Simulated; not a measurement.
# ErCl3, PBE: a self-consistent calculation at fixed positions

Program: an electronic-structure code (development build), plane waves with its own PAW datasets. The system is an isolated atom, molecule or cluster in a periodic box.

## Input

Lengths are in Å, energies in eV and positions fractional. Keys for the starting density, mixing and convergence are left out.

```yaml
crystal:
  lattice:
    - [12.713483, 0.0, 0.0]
    - [0.0, 12.713483, 0.0]
    - [0.0, 0.0, 12.713483]
  atoms:
    - { symbol: Er, position: [0.5, 0.5, 0.5], spin: 3 }
    - { symbol: Cl, position: [0.708473204, 0.5, 0.585644297] }
    - { symbol: Cl, position: [0.395763398, 0.680543091, 0.585644297] }
    - { symbol: Cl, position: [0.395763398, 0.319456909, 0.585644297] }
kpoints:
  mp_grid: { grid: [1, 1, 1], shift: [0.0, 0.0, 0.0] }
magnetization:
  spin_polarized: true
scf:
  occupations: { method: fermi_dirac }
hamiltonian:
  pseudopotentials: { kind: paw }
  xc: pbe
total_charge: 1
basis:
  ecutwfc: 420
```

## Result

- Free energy: -15322.6209 eV per cell, -3830.6552 eV per atom (its zero depends on the PAW datasets)
- Energy extrapolated to zero smearing: -15322.4479 eV per cell
- Valence electrons: 42
- k-points at the start of the run: 1 (the crystal's symmetry wasn't imposed)
- Spin: collinear
- Total spin moment of the cell: about 4.0 μB

Electrons near each atom are the smooth valence density's integral over a sphere (radii in Å: Er 1.40, Cl 1.28). The spheres may overlap, only waves up to 11 Å⁻¹ are summed, and the values aren't ionic charges. The spin moments are the program's own, from other spheres that don't overlap.

| Atom | Electrons | Spin moment, μB |
|---|---|---|
| Er 1 | 19.57 | 2.56 |
| Cl 2 | 5.96 | 0.40 |
| Cl 3 | 5.96 | 0.40 |
| Cl 4 | 5.96 | 0.40 |

Long-wave Fourier components of the smooth valence density, as its integral over the cell times exp(-iG·r), in electrons:

| h k l | d, Å | Re | Im |
|---|---|---|---|
| 0 0 1 | 12.713 | -37.8 | 10.6 |
| 0 1 0 | 12.713 | -32.9 | 0.00 |
| 1 0 0 | 12.713 | -32.9 | -1.69 |
| 0 1 1 | 8.990 | 30.2 | -6.33 |
| 0 1 -1 | 8.990 | 30.2 | 6.33 |
| 1 0 1 | 8.990 | 31.0 | -4.93 |
| 1 0 -1 | 8.990 | 29.4 | 7.72 |
| 1 1 0 | 8.990 | 25.9 | -2.91 |
| 1 -1 0 | 8.990 | 25.9 | -2.91 |
| 1 1 1 | 7.340 | -23.0 | 5.57 |
| 1 1 -1 | 7.340 | -25.9 | -0.76 |
| 1 -1 1 | 7.340 | -23.0 | 5.57 |
| 1 -1 -1 | 7.340 | -25.9 | -0.76 |
| 0 0 2 | 6.357 | 27.7 | -16.1 |

This state isn't known to be the ground state.
